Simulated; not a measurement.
# Cl, B3LYP5: a self-consistent calculation at fixed positions

Program: an electronic-structure code (development build), plane waves with its own PAW datasets. The system is an isolated atom, molecule or cluster in a periodic box.

## Input

Lengths are in Å, energies in eV and positions fractional. Keys for the starting density, mixing and convergence are left out.

```yaml
crystal:
  lattice:
    - [8.316815, 0.0, 0.0]
    - [0.0, 8.324171, 0.0]
    - [0.0, 0.0, 8.559913]
  atoms:
    - { symbol: Cl, position: [0.5, 0.5, 0.5], spin: 2.0 }
kpoints:
  mp_grid: { grid: [1, 1, 1], shift: [0, 0, 0] }
magnetization:
  spin_polarized: true
scf:
  occupations: { method: fermi_dirac, width: 0.0873 }
hamiltonian:
  pseudopotentials: { kind: paw }
  xc: b3lyp5
basis:
  ecutwfc: 420
total_charge: 1
```

## Result

- Free energy: -1071.6231 eV per cell, -1071.6231 eV per atom (its zero depends on the PAW datasets)
- Energy extrapolated to zero smearing: -1071.6231 eV per cell
- Valence electrons: 6
- k-points at the start of the run: 1
- Spin: collinear
- Total spin moment of the cell: about 2.0 μB

Electrons near each atom are the smooth valence density's integral over a sphere (radii in Å: Cl 1.28). The spheres may overlap, only waves up to 11 Å⁻¹ are summed, and the values aren't ionic charges. The spin moments are the program's own, from other spheres that don't overlap.

| Atom | Electrons | Spin moment, μB |
|---|---|---|
| Cl 1 | 5.28 | 2.00 |

Long-wave Fourier components of the smooth valence density, as its integral over the cell times exp(-iG·r), in electrons:

| h k l | d, Å | Re | Im |
|---|---|---|---|
| 0 0 1 | 8.560 | -5.57 | 0.00 |
| 0 1 0 | 8.324 | -5.46 | 0.00 |
| 1 0 0 | 8.317 | -5.55 | 0.00 |
| 0 1 1 | 5.968 | 5.07 | 0.00 |
| 0 1 -1 | 5.968 | 5.07 | 0.00 |
| 1 0 1 | 5.965 | 5.16 | 0.00 |
| 1 0 -1 | 5.965 | 5.16 | 0.00 |
| 1 1 0 | 5.883 | 5.05 | 0.00 |
| 1 -1 0 | 5.883 | 5.05 | 0.00 |
| 1 1 1 | 4.849 | -4.70 | 0.00 |
| 1 1 -1 | 4.849 | -4.70 | 0.00 |
| 1 -1 1 | 4.849 | -4.70 | 0.00 |
| 1 -1 -1 | 4.849 | -4.70 | 0.00 |
| 0 0 2 | 4.280 | 4.48 | 0.00 |

This state isn't known to be the ground state.
